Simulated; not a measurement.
# GeAg2S4Tl, ωPBEh: a self-consistent calculation at fixed positions

Program: an electronic-structure code (development build), plane waves with its own PAW datasets. The cell is a known structure type with other elements put in, then strained and with its atoms displaced. It was generated, and needn't be a real material.

## Input

Lengths are in Å, energies in eV and positions fractional. Keys for the starting density, mixing and convergence are left out.

```yaml
crystal:
  lattice:
    - [-3.187241, 3.298808, 3.68867]
    - [3.434192, -3.268587, 3.873257]
    - [3.211161, 3.292507, -3.662931]
  atoms:
    - { symbol: Ge, position: [0.502135, 0.492583, 0.989168] }
    - { symbol: Ag, position: [0.73949, 0.240084, 0.497464] }
    - { symbol: Ag, position: [0.258704, 0.758811, 0.492068] }
    - { symbol: S, position: [0.534512, 0.529223, 0.374873] }
    - { symbol: S, position: [0.488026, 0.85553, 0.997914] }
    - { symbol: S, position: [0.145763, 0.148825, 0.606059] }
    - { symbol: S, position: [0.854406, 0.468821, 0.018143] }
    - { symbol: Tl, position: [0.017034, 0.010044, 0.99559] }
kpoints:
  mp_grid: { grid: [2, 2, 3], shift: [0, 0, 0] }
magnetization:
  spin_polarized: false
scf:
  occupations: { method: cold, width: 0.0367 }
hamiltonian:
  pseudopotentials: { kind: paw }
  xc: wpbeh
basis:
  ecutwfc: 420
```

## Result

The hybrid ran on the mesh above. Its free energy and density were then corrected to a 4×4×4 mesh, by adding the change that a PBE run showed between the two meshes.

- Free energy: -34528.2095 eV per cell, -4316.0262 eV per atom (its zero depends on the PAW datasets)
- Valence electrons: 89
- k-points at the start of the run: 8
- Spin: not polarised

Electrons near each atom are the smooth valence density's integral over a sphere (radii in Å: Ge 1.40, Ag 1.40, S 1.32, Tl 1.40). The spheres may overlap, only waves up to 11 Å⁻¹ are summed, and the values aren't ionic charges.

| Atom | Electrons |
|---|---|
| Ge 1 | 13.74 |
| Ag 2 | 18.10 |
| Ag 3 | 18.13 |
| S 4 | 5.50 |
| S 5 | 5.40 |
| S 6 | 5.42 |
| S 7 | 5.56 |
| Tl 8 | 11.18 |

Long-wave Fourier components of the smooth valence density, as its integral over the cell times exp(-iG·r), in electrons:

| h k l | d, Å | Re | Im |
|---|---|---|---|
| 0 1 0 | 5.151 | -3.28 | -1.31 |
| 1 0 0 | 4.984 | -7.15 | -0.28 |
| 0 1 -1 | 4.947 | -7.47 | -0.96 |
| 1 0 -1 | 4.832 | -3.41 | 0.42 |
| 0 0 1 | 4.692 | -8.16 | -0.82 |
| 1 -1 0 | 4.660 | -7.88 | -0.92 |
| 1 1 -1 | 3.775 | -15.5 | -1.05 |
| 1 -1 -1 | 3.317 | 36.1 | -2.34 |
| 1 -1 1 | 3.296 | 35.3 | 1.07 |
| 1 1 0 | 3.017 | 40.7 | -8.85 |
| 0 2 -1 | 2.992 | 41.1 | 7.21 |
| 2 0 -1 | 2.878 | 39.7 | 4.16 |
| 1 1 -2 | 2.871 | 39.1 | -11.6 |
| 0 1 1 | 2.824 | -2.67 | 4.16 |

This state isn't known to be the ground state.
